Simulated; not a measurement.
# Bi2Li2F8, a composed functional: a self-consistent calculation at fixed positions

Program: an electronic-structure code (development build), plane waves with its own PAW datasets. The cell is a slab in vacuum. It was generated, and needn't be a real material.

## Input

Lengths are in Å, energies in eV and positions fractional. Keys for the starting density, mixing and convergence are left out.

```yaml
crystal:
  lattice:
    - [5.404881, 0.0, 0.0]
    - [2.751778, -6.230432, 0.0]
    - [0.0, 0.0, 15.217571]
  atoms:
    - { symbol: Bi, position: [0.92982, 0.133101, 0.115161] }
    - { symbol: Bi, position: [0.241445, 0.544797, 0.02354] }
    - { symbol: Li, position: [0.352507, 0.304493, 0.26208] }
    - { symbol: Li, position: [0.676645, 0.653553, 0.178495] }
    - { symbol: F, position: [0.823911, 0.86711, 0.199341] }
    - { symbol: F, position: [0.505904, 0.314781, 0.166348] }
    - { symbol: F, position: [0.344867, 0.785087, 0.125278] }
    - { symbol: F, position: [0.174416, 0.189816, 0.016452] }
    - { symbol: F, position: [0.108002, 0.141932, 0.236737] }
    - { symbol: F, position: [0.554571, 0.694545, 0.304891] }
    - { symbol: F, position: [0.854624, 0.827549, 0.006646] }
    - { symbol: F, position: [0.900173, 0.515099, 0.126176] }
kpoints:
  mp_grid: { grid: [4, 3, 1], shift: [0.5, 0.5, 0.0] }
magnetization:
  spin_polarized: false
scf:
  occupations: { method: fermi_dirac }
  lower_state_search: "off"
hamiltonian:
  pseudopotentials: { kind: paw }
  xc: { exchange: r2scan, correlation: pbe }
basis:
  ecutwfc: 500
```

## Result

- Free energy: -31708.3261 eV per cell, -2642.3605 eV per atom (its zero depends on the PAW datasets)
- Energy extrapolated to zero smearing: -31708.2345 eV per cell
- Valence electrons: 92
- k-points at the start of the run: 6
- Spin: not polarised

Electrons near each atom are the smooth valence density's integral over a sphere (radii in Å: Bi 1.40, Li 1.40, F 0.96). The spheres may overlap, only waves up to 11 Å⁻¹ are summed, and the values aren't ionic charges.

| Atom | Electrons |
|---|---|
| Bi 1 | 12.55 |
| Bi 2 | 12.32 |
| Li 3 | 3.27 |
| Li 4 | 5.90 |
| F 5 | 6.68 |
| F 6 | 6.76 |
| F 7 | 6.68 |
| F 8 | 6.74 |
| F 9 | 6.72 |
| F 10 | 6.60 |
| F 11 | 6.67 |
| F 12 | 6.78 |

Long-wave Fourier components of the smooth valence density, as the integral over the cell of the density times exp(-iG·r), in electrons:

| h k l | d, Å | Re | Im |
|---|---|---|---|
| 0 0 1 | 15.218 | 53.4 | -54.4 |
| 0 0 2 | 7.609 | 2.13 | -40.8 |
| 0 1 0 | 6.230 | -1.23 | 1.31 |
| 0 1 1 | 5.766 | -3.09 | -4.09 |
| 0 1 -1 | 5.766 | -1.93 | 0.52 |
| 0 0 3 | 5.072 | -2.49 | -9.90 |
| 1 1 0 | 4.973 | 2.70 | -1.92 |
| 1 0 0 | 4.944 | 12.2 | -3.80 |
| 0 1 2 | 4.821 | -13.1 | 0.25 |
| 0 1 -2 | 4.821 | -0.22 | 3.11 |
| 1 1 1 | 4.727 | -6.59 | 4.64 |
| 1 1 -1 | 4.727 | 11.3 | 12.0 |
| 1 0 1 | 4.702 | 19.7 | -9.43 |
| 1 0 -1 | 4.702 | 11.8 | -4.64 |

This state isn't known to be the ground state.
